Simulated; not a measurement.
# LuFe2O4, a composed functional: a self-consistent calculation at fixed positions

Program: an electronic-structure code (development build), plane waves with its own PAW datasets. The cell is a slab in vacuum. It was generated, and needn't be a real material.

## Input

Lengths are in Å, energies in eV and positions fractional. Keys for the starting density, mixing and convergence are left out.

```yaml
crystal:
  lattice:
    - [3.555247, 0.0, 0.0]
    - [-1.762645, 8.734966, 0.0]
    - [0.0, 0.0, 18.77020568]
  atoms:
    - { symbol: Lu, position: [0.250881, 0.979688, 0.50119057] }
    - { symbol: Fe, position: [0.563825, 0.61064, 0.53001307] }
    - { symbol: Fe, position: [0.934405, 0.337546, 0.46450235] }
    - { symbol: O, position: [0.428633, 0.366056, 0.51859424] }
    - { symbol: O, position: [0.03927, 0.59993, 0.48136149] }
    - { symbol: O, position: [0.667784, 0.84432, 0.54715467] }
    - { symbol: O, position: [0.806274, 0.115188, 0.45284533] }
kpoints:
  mp_grid: { grid: [5, 2, 1], shift: [0.0, 0.0, 0.0] }
magnetization:
  spin_polarized: false
scf:
  occupations: { method: fermi_dirac }
  lower_state_search: "off"
hamiltonian:
  pseudopotentials: { kind: paw }
  xc:
    exchange: { pbe: { weight: 1.0, kappa: 1.134, mu: 0.2374 } }
    correlation: { pbe: { weight: 1.0, beta: 0.0827 } }
efield:
  axis: 3
  dipole_correction: true
basis:
  ecutwfc: 420
```

## Result

- Free energy: -26004.5947 eV per cell, -3714.9421 eV per atom (its zero depends on the PAW datasets)
- Energy extrapolated to zero smearing: -26004.3461 eV per cell
- Valence electrons: 81
- k-points at the start of the run: 6
- Spin: not polarised

Electrons near each atom are the smooth valence density's integral over a sphere (radii in Å: Lu 1.40, Fe 1.40, O 0.95). The spheres may overlap, only waves up to 11 Å⁻¹ are summed, and the values aren't ionic charges.

| Atom | Electrons |
|---|---|
| Lu 1 | 22.71 |
| Fe 2 | 15.47 |
| Fe 3 | 15.41 |
| O 4 | 5.50 |
| O 5 | 5.51 |
| O 6 | 5.60 |
| O 7 | 5.62 |

Long-wave Fourier components of the smooth valence density, as its integral over the cell times exp(-iG·r), in electrons:

| h k l | d, Å | Re | Im |
|---|---|---|---|
| 0 0 1 | 18.770 | -78.9 | -0.35 |
| 0 0 2 | 9.385 | 72.8 | 0.61 |
| 0 1 0 | 8.735 | 2.63 | -0.16 |
| 0 1 1 | 7.919 | -9.05 | -0.43 |
| 0 1 -1 | 7.919 | 3.66 | 0.55 |
| 0 1 2 | 6.394 | 14.8 | 1.17 |
| 0 1 -2 | 6.394 | -9.01 | -0.69 |
| 0 0 3 | 6.257 | -63.8 | -0.72 |
| 0 1 3 | 5.087 | -19.4 | -1.97 |
| 0 1 -3 | 5.087 | 12.8 | 0.61 |
| 0 0 4 | 4.693 | 52.9 | 0.66 |
| 0 2 0 | 4.367 | 15.5 | 3.75 |
| 0 2 1 | 4.254 | -15.0 | -2.88 |
| 0 2 -1 | 4.254 | -16.1 | -4.47 |

This state isn't known to be the ground state.
